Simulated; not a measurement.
# Co3TbGa2, r2SCAN: a self-consistent calculation at fixed positions

Program: an electronic-structure code (development build), plane waves with its own PAW datasets. The cell matches entry 1524349 of the Crystallography Open Database, at 0.981 times its volume per atom.

## Input

Lengths are in Å, energies in eV and positions fractional. Keys for the starting density, mixing and convergence are left out.

```yaml
crystal:
  lattice:
    - [8.75615101, 0.0, 0.0]
    - [-4.3780755, 7.58304734, 0.0]
    - [0.0, 0.0, 4.03679128]
  atoms:
    - { symbol: Co, position: [0.5, 0.0, 0.5] }
    - { symbol: Co, position: [0.5, 0.5, 0.5] }
    - { symbol: Co, position: [0.0, 0.5, 0.5] }
    - { symbol: Tb, position: [0.0, 0.0, 0.0] }
    - { symbol: Ga, position: [0.3333, 0.6667, 0.0] }
    - { symbol: Ga, position: [0.6666, 0.3333, 0.0] }
kpoints:
  mp_grid: { grid: [3, 3, 5], shift: [0.0, 0.0, 0.0] }
magnetization:
  spin_polarized: true
scf:
  occupations: { method: fermi_dirac }
hamiltonian:
  pseudopotentials: { kind: paw }
  xc: r2scan
basis:
  ecutwfc: 500
```

## Result

- Free energy: -32920.1314 eV per cell, -5486.6886 eV per atom (its zero depends on the PAW datasets)
- Energy extrapolated to zero smearing: -32920.0334 eV per cell
- Valence electrons: 96
- k-points at the start of the run: 23 (the crystal's symmetry wasn't imposed)
- Spin: collinear
- Total spin moment of the cell: about 0.6 μB

Electrons near each atom are the smooth valence density's integral over a sphere (radii in Å: Co 1.39, Tb 1.40, Ga 1.40). The spheres may overlap, only waves up to 11 Å⁻¹ are summed, and the values aren't ionic charges. The spin moments are the program's own, from other spheres that don't overlap.

| Atom | Electrons | Spin moment, μB |
|---|---|---|
| Co 1 | 15.75 | 2.23 |
| Co 2 | 15.75 | 2.23 |
| Co 3 | 15.75 | 2.23 |
| Tb 4 | 16.57 | -5.59 |
| Ga 5 | 11.55 | -0.07 |
| Ga 6 | 11.55 | -0.07 |

Long-wave Fourier components of the smooth valence density, as its integral over the cell times exp(-iG·r), in electrons:

| h k l | d, Å | Re | Im |
|---|---|---|---|
| 1 0 0 | 7.583 | -11.2 | 0.00 |
| 1 -1 0 | 7.583 | -11.2 | 0.00 |
| 0 1 0 | 7.583 | -11.2 | 0.00 |
| 2 -1 0 | 4.378 | 21.2 | 0.01 |
| 1 1 0 | 4.378 | 21.2 | 0.01 |
| 1 -2 0 | 4.378 | 21.2 | 0.01 |
| 0 0 1 | 4.037 | -8.07 | 0.00 |
| 2 0 0 | 3.792 | 44.9 | -0.01 |
| 2 -2 0 | 3.792 | 44.9 | -0.01 |
| 0 2 0 | 3.792 | 44.9 | 0.00 |
| 1 0 1 | 3.563 | 16.4 | 0.00 |
| 1 0 -1 | 3.563 | 16.4 | 0.00 |
| 1 -1 1 | 3.563 | 16.4 | 0.00 |
| 1 -1 -1 | 3.563 | 16.4 | 0.00 |

This state isn't known to be the ground state. An open f shell has many self-consistent states, and a run often ends in a higher one.
